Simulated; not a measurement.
# C6Ho2Al6, PBE: a self-consistent calculation at fixed positions

Program: an electronic-structure code (development build), plane waves with its own PAW datasets. The cell is a known structure type with other elements put in, then strained and with its atoms displaced. It was generated, and needn't be a real material.

## Input

Lengths are in Å, energies in eV and positions fractional. Keys for the starting density, mixing and convergence are left out.

```yaml
crystal:
  lattice:
    - [3.514475, 0.008366, -0.007993]
    - [-1.749992, 3.017013, -0.001478]
    - [-0.039968, -0.031607, 17.643521]
  atoms:
    - { symbol: C, position: [0.349396, 0.660063, 0.251047] }
    - { symbol: C, position: [0.652748, 0.336046, 0.755776] }
    - { symbol: C, position: [0.348167, 0.688675, 0.584182] }
    - { symbol: C, position: [0.69286, 0.352737, 0.093221] }
    - { symbol: C, position: [0.324778, 0.671651, 0.909325] }
    - { symbol: C, position: [0.646504, 0.364118, 0.412891] }
    - { symbol: Ho, position: [0.003034, 0.990569, 0.0025] }
    - { symbol: Ho, position: [0.028021, 0.024639, 0.498206] }
    - { symbol: Al, position: [0.329966, 0.657621, 0.138005] }
    - { symbol: Al, position: [0.659276, 0.327848, 0.629462] }
    - { symbol: Al, position: [0.347648, 0.662, 0.384552] }
    - { symbol: Al, position: [0.621118, 0.321894, 0.86934] }
    - { symbol: Al, position: [0.347531, 0.699416, 0.751531] }
    - { symbol: Al, position: [0.715305, 0.360932, 0.24309] }
kpoints:
  mp_grid: { grid: [6, 6, 1], shift: [0.5, 0.5, 0.0] }
magnetization:
  spin_polarized: false
scf:
  occupations: { method: fermi_dirac }
  lower_state_search: "off"
hamiltonian:
  pseudopotentials: { kind: paw }
  xc: pbe
basis:
  ecutwfc: 420
```

## Result

- Free energy: -27366.0308 eV per cell, -1954.7165 eV per atom (its zero depends on the PAW datasets)
- Energy extrapolated to zero smearing: -27365.3966 eV per cell
- Valence electrons: 84
- k-points at the start of the run: 18
- Spin: not polarised

Electrons near each atom are the smooth valence density's integral over a sphere (radii in Å: C 1.06, Ho 1.40, Al 1.40). The spheres may overlap, only waves up to 11 Å⁻¹ are summed, and the values aren't ionic charges.

| Atom | Electrons |
|---|---|
| C 1 | 3.94 |
| C 2 | 3.97 |
| C 3 | 3.71 |
| C 4 | 3.71 |
| C 5 | 3.72 |
| C 6 | 3.83 |
| Ho 7 | 19.05 |
| Ho 8 | 19.21 |
| Al 9 | 2.64 |
| Al 10 | 2.37 |
| Al 11 | 2.61 |
| Al 12 | 2.63 |
| Al 13 | 2.60 |
| Al 14 | 2.61 |

Long-wave Fourier components of the smooth valence density, as its integral over the cell times exp(-iG·r), in electrons:

| h k l | d, Å | Re | Im |
|---|---|---|---|
| 0 0 1 | 17.643 | -0.20 | -0.59 |
| 0 0 2 | 8.822 | 33.1 | 0.03 |
| 0 0 3 | 5.881 | -2.13 | -1.53 |
| 0 0 4 | 4.411 | 29.4 | 0.07 |
| 0 0 5 | 3.529 | 0.69 | -1.82 |
| 1 0 0 | 3.044 | 17.6 | -2.61 |
| 1 -1 0 | 3.032 | 19.3 | -1.77 |
| 0 1 0 | 3.021 | 17.7 | -0.67 |
| 1 0 -1 | 3.003 | 0.95 | 3.01 |
| 1 0 1 | 2.997 | 1.08 | 1.63 |
| 1 -1 -1 | 2.989 | -1.37 | 0.20 |
| 1 -1 1 | 2.987 | -0.24 | -1.57 |
| 0 1 -1 | 2.980 | -0.23 | 2.07 |
| 0 1 1 | 2.976 | 0.36 | 3.07 |

This state isn't known to be the ground state.
